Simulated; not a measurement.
# OsBr6K2, a composed functional: a self-consistent calculation at fixed positions

Program: an electronic-structure code (development build), plane waves with its own PAW datasets. The cell is a known structure type with other elements put in, at an estimated volume. It was generated, and needn't be a real material.

## Input

Lengths are in Å, energies in eV and positions fractional. Keys for the starting density, mixing and convergence are left out.

```yaml
crystal:
  lattice:
    - [0.0, 5.262125, 5.262125]
    - [5.262125, 0.0, 5.262125]
    - [5.262125, 5.262125, 0.0]
  atoms:
    - { symbol: Os, position: [0.0, 0.0, 0.0] }
    - { symbol: Br, position: [0.761, 0.239, 0.239] }
    - { symbol: Br, position: [0.239, 0.761, 0.239] }
    - { symbol: Br, position: [0.239, 0.761, 0.761] }
    - { symbol: Br, position: [0.761, 0.239, 0.761] }
    - { symbol: Br, position: [0.239, 0.239, 0.761] }
    - { symbol: Br, position: [0.761, 0.761, 0.239] }
    - { symbol: K, position: [0.25, 0.25, 0.25] }
    - { symbol: K, position: [0.75, 0.75, 0.75] }
kpoints:
  mp_grid: { grid: [3, 3, 3], shift: [0.0, 0.0, 0.0] }
magnetization:
  spin_polarized: false
scf:
  occupations: { method: fermi_dirac }
  lower_state_search: "off"
hamiltonian:
  pseudopotentials: { kind: paw }
  xc: { exchange: { rpw86: 0.66, rpbe: 0.34 }, correlation: pbe }
basis:
  ecutwfc: 420
```

## Result

- Free energy: -31397.8885 eV per cell, -3488.6543 eV per atom (its zero depends on the PAW datasets)
- Energy extrapolated to zero smearing: -31397.7484 eV per cell
- Valence electrons: 76
- k-points at the start of the run: 4
- Spin: not polarised

Electrons near each atom are the smooth valence density's integral over a sphere (radii in Å: Os 1.40, Br 1.40, K 1.40). The spheres may overlap, only waves up to 11 Å⁻¹ are summed, and the values aren't ionic charges.

| Atom | Electrons |
|---|---|
| Os 1 | 14.66 |
| Br 2 | 6.09 |
| Br 3 | 6.09 |
| Br 4 | 6.09 |
| Br 5 | 6.09 |
| Br 6 | 6.09 |
| Br 7 | 6.09 |
| K 8 | 7.78 |
| K 9 | 7.78 |

Long-wave Fourier components of the smooth valence density, as its integral over the cell times exp(-iG·r), in electrons:

| h k l | d, Å | Re | Im |
|---|---|---|---|
| 0 0 1 | 6.076 | 16.0 | 0.00 |
| 0 1 0 | 6.076 | 16.0 | 0.00 |
| 1 0 0 | 6.076 | 16.0 | 0.00 |
| 1 1 1 | 6.076 | 16.0 | 0.00 |
| 0 1 1 | 5.262 | 9.46 | 0.00 |
| 1 0 1 | 5.262 | 9.46 | 0.00 |
| 1 1 0 | 5.262 | 9.46 | 0.00 |
| 0 1 -1 | 3.721 | 14.7 | 0.00 |
| 1 0 -1 | 3.721 | 14.7 | 0.00 |
| 1 1 2 | 3.721 | 14.7 | 0.00 |
| 1 -1 0 | 3.721 | 14.7 | 0.00 |
| 1 2 1 | 3.721 | 14.7 | 0.00 |
| 2 1 1 | 3.721 | 14.7 | 0.00 |
| 0 1 2 | 3.173 | 9.06 | 0.00 |

This state isn't known to be the ground state.
